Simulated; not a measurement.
# Bi2O4ILa, r2SCAN: a self-consistent calculation at fixed positions

Program: an electronic-structure code (development build), plane waves with its own PAW datasets. The cell is a known structure type with other elements put in, at an estimated volume, with no exact symmetry. It was generated, and needn't be a real material.

## Input

Lengths are in Å, energies in eV and positions fractional. Keys for the starting density, mixing and convergence are left out.

```yaml
crystal:
  lattice:
    - [3.92120478, 0.03762995, 0.00059347]
    - [0.03762995, 3.87540408, -0.02304973]
    - [0.00144444, -0.05616127, 9.56416739]
  atoms:
    - { symbol: Bi, position: [0.500474, 0.516797, 0.73889] }
    - { symbol: Bi, position: [0.505695, 0.501003, 0.27244] }
    - { symbol: O, position: [0.506455, 0.997892, 0.85213] }
    - { symbol: O, position: [9.9e-05, 0.49663, 0.852234] }
    - { symbol: O, position: [0.483158, 0.003426, 0.133114] }
    - { symbol: O, position: [0.988192, 0.500145, 0.143129] }
    - { symbol: I, position: [0.003314, 0.999714, 0.503363] }
    - { symbol: La, position: [0.994853, 0.004708, 0.005397] }
kpoints:
  mp_grid: { grid: [5, 5, 2], shift: [0.5, 0.5, 0.5] }
magnetization:
  spin_polarized: false
scf:
  occupations: { method: fermi_dirac, width: 0.1012 }
  lower_state_search: "off"
hamiltonian:
  pseudopotentials: { kind: paw }
  xc: r2scan
basis:
  ecutwfc: 500
```

## Result

- Free energy: -40894.0975 eV per cell, -5111.7622 eV per atom (its zero depends on the PAW datasets)
- Energy extrapolated to zero smearing: -40894.0975 eV per cell
- Valence electrons: 82
- k-points at the start of the run: 25
- Spin: not polarised

Electrons near each atom are the smooth valence density's integral over a sphere (radii in Å: Bi 1.40, O 0.95, I 1.40, La 1.40). The spheres may overlap, only waves up to 11 Å⁻¹ are summed, and the values aren't ionic charges.

| Atom | Electrons |
|---|---|
| Bi 1 | 12.75 |
| Bi 2 | 12.59 |
| O 3 | 5.75 |
| O 4 | 5.74 |
| O 5 | 5.73 |
| O 6 | 5.73 |
| I 7 | 15.16 |
| La 8 | 8.46 |

Long-wave Fourier components of the smooth valence density, as the integral over the cell of the density times exp(-iG·r), in electrons:

| h k l | d, Å | Re | Im |
|---|---|---|---|
| 0 0 1 | 9.564 | 5.51 | 0.60 |
| 0 0 2 | 4.782 | -5.90 | 0.20 |
| 1 0 0 | 3.921 | -1.33 | 0.35 |
| 0 1 0 | 3.875 | -1.31 | 0.78 |
| 1 0 1 | 3.628 | -4.39 | 0.12 |
| 1 0 -1 | 3.627 | -4.47 | 0.63 |
| 0 1 -1 | 3.606 | -3.03 | -0.58 |
| 0 1 1 | 3.576 | -4.90 | -0.11 |
| 0 0 3 | 3.188 | -17.9 | -1.91 |
| 1 0 2 | 3.033 | 28.9 | -2.10 |
| 1 0 -2 | 3.031 | 29.6 | 1.23 |
| 0 1 -2 | 3.028 | 30.3 | 0.92 |
| 0 1 2 | 2.993 | 30.0 | -2.76 |
| 1 1 0 | 2.783 | 10.1 | -1.90 |

This state isn't known to be the ground state.
